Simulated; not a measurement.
# Li8Ca4, r2SCAN: a self-consistent calculation at fixed positions

Program: an electronic-structure code (development build), plane waves with its own PAW datasets. The cell is a slab in vacuum. It was generated, and needn't be a real material.

## Input

Lengths are in Å, energies in eV and positions fractional. Keys for the starting density, mixing and convergence are left out.

```yaml
crystal:
  lattice:
    - [6.10496, 0.0, 0.0]
    - [0.110639, -10.022671, 0.0]
    - [0.0, 0.0, 20.71003085]
  atoms:
    - { symbol: Li, position: [0.499499, 0.749943, 0.45565941] }
    - { symbol: Li, position: [0.251413, 0.245925, 0.41146467] }
    - { symbol: Li, position: [0.979532, 0.751093, 0.45733745] }
    - { symbol: Li, position: [0.007217, 0.257285, 0.54013936] }
    - { symbol: Li, position: [0.259818, 0.752461, 0.58419593] }
    - { symbol: Li, position: [0.485113, 0.262107, 0.54637174] }
    - { symbol: Ca, position: [0.752831, 0.940236, 0.41042913] }
    - { symbol: Ca, position: [0.751334, 0.438471, 0.58957087] }
    - { symbol: Ca, position: [0.756488, 0.559043, 0.41249099] }
    - { symbol: Ca, position: [0.767103, 0.063627, 0.58711369] }
    - { symbol: Li, position: [0.246131, 0.998009, 0.49449763] }
    - { symbol: Li, position: [0.249191, 0.502799, 0.50263374] }
kpoints:
  mp_grid: { grid: [3, 2, 1], shift: [0.0, 0.0, 0.0] }
magnetization:
  spin_polarized: false
scf:
  occupations: { method: methfessel_paxton, width: 0.0104 }
  lower_state_search: "off"
hamiltonian:
  pseudopotentials: { kind: paw }
  xc: r2scan
efield:
  axis: 3
  dipole_correction: true
  amplitude: -0.059
basis:
  ecutwfc: 500
```

## Result

- Free energy: -8919.4683 eV per cell, -743.2890 eV per atom (its zero depends on the PAW datasets)
- Energy extrapolated to zero smearing: -8919.4684 eV per cell
- Valence electrons: 64
- k-points at the start of the run: 4
- Spin: not polarised

Electrons near each atom are the smooth valence density's integral over a sphere (radii in Å: Li 1.40, Ca 1.40). The spheres may overlap, only waves up to 11 Å⁻¹ are summed, and the values aren't ionic charges.

| Atom | Electrons |
|---|---|
| Li 1 | 2.64 |
| Li 2 | 2.29 |
| Li 3 | 2.68 |
| Li 4 | 2.64 |
| Li 5 | 2.29 |
| Li 6 | 2.61 |
| Ca 7 | 8.36 |
| Ca 8 | 8.36 |
| Ca 9 | 8.36 |
| Ca 10 | 8.33 |
| Li 11 | 2.48 |
| Li 12 | 2.48 |

Long-wave Fourier components of the smooth valence density, as its integral over the cell times exp(-iG·r), in electrons:

| h k l | d, Å | Re | Im |
|---|---|---|---|
| 0 0 1 | 20.710 | -55.8 | -0.12 |
| 0 0 2 | 10.355 | 34.9 | 0.19 |
| 0 1 0 | 10.023 | -0.28 | -0.24 |
| 0 1 1 | 9.022 | 7.89 | -0.34 |
| 0 1 -1 | 9.022 | -7.37 | 0.64 |
| 0 1 2 | 7.202 | -13.0 | 0.79 |
| 0 1 -2 | 7.202 | 12.6 | -0.68 |
| 0 0 3 | 6.903 | -9.62 | -0.16 |
| 1 0 0 | 6.105 | 1.33 | 22.5 |
| 1 0 1 | 5.856 | -1.04 | -18.1 |
| 1 0 -1 | 5.856 | -1.30 | -18.4 |
| 0 1 3 | 5.685 | 14.6 | -0.91 |
| 0 1 -3 | 5.685 | -14.3 | 0.37 |
| 1 0 2 | 5.259 | 0.50 | 6.91 |

This state isn't known to be the ground state.
